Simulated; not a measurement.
# Te2Tm2, PBE: a self-consistent calculation at fixed positions

Program: an electronic-structure code (development build), plane waves with its own PAW datasets. The cell is a slab in vacuum. It was generated, and needn't be a real material.

## Input

Lengths are in Å, energies in eV and positions fractional. Keys for the starting density, mixing and convergence are left out.

```yaml
crystal:
  lattice:
    - [4.578953, 0.0, 0.0]
    - [2.204336, -3.872731, 0.0]
    - [0.0, 0.0, 19.584783]
  atoms:
    - { symbol: Te, position: [0.788197, 0.64995, 0.142916] }
    - { symbol: Te, position: [0.039269, 0.1188, 0.315246] }
    - { symbol: Tm, position: [0.99653, 0.155106, 0.042863] }
    - { symbol: Tm, position: [0.367236, 0.390299, 0.223851] }
kpoints:
  mp_grid: { grid: [5, 5, 1], shift: [0.0, 0.5, 0.0] }
magnetization:
  spin_polarized: false
scf:
  occupations: { method: fermi_dirac }
  lower_state_search: "off"
hamiltonian:
  pseudopotentials: { kind: paw }
  xc: pbe
basis:
  ecutwfc: 420
```

## Result

- Free energy: -39785.4456 eV per cell, -9946.3614 eV per atom (its zero depends on the PAW datasets)
- Energy extrapolated to zero smearing: -39785.0573 eV per cell
- Valence electrons: 78
- k-points at the start of the run: 13
- Spin: not polarised

Electrons near each atom are the smooth valence density's integral over a sphere (radii in Å: Te 1.40, Tm 1.40). The spheres may overlap, only waves up to 11 Å⁻¹ are summed, and the values aren't ionic charges.

| Atom | Electrons |
|---|---|
| Te 1 | 14.30 |
| Te 2 | 14.07 |
| Tm 3 | 20.83 |
| Tm 4 | 20.84 |

Long-wave Fourier components of the smooth valence density, as the integral over the cell of the density times exp(-iG·r), in electrons:

| h k l | d, Å | Re | Im |
|---|---|---|---|
| 0 0 1 | 19.585 | 29.0 | -55.3 |
| 0 0 2 | 9.792 | -15.7 | -22.0 |
| 0 0 3 | 6.528 | 5.05 | 1.82 |
| 0 0 4 | 4.896 | 12.0 | -12.6 |
| 1 0 0 | 3.979 | 19.9 | -4.47 |
| 0 0 5 | 3.917 | 4.26 | -13.4 |
| 1 1 0 | 3.904 | 6.76 | -10.6 |
| 1 0 1 | 3.900 | 5.75 | 0.98 |
| 1 0 -1 | 3.900 | 19.4 | 11.6 |
| 0 1 0 | 3.873 | -2.17 | -24.6 |
| 1 1 1 | 3.828 | 2.55 | -11.0 |
| 1 1 -1 | 3.828 | -0.51 | -8.94 |
| 0 1 1 | 3.799 | -15.0 | 1.22 |
| 0 1 -1 | 3.799 | 14.8 | -15.7 |

This state isn't known to be the ground state. Spin polarisation was switched off, and a magnetic state may lie much lower.
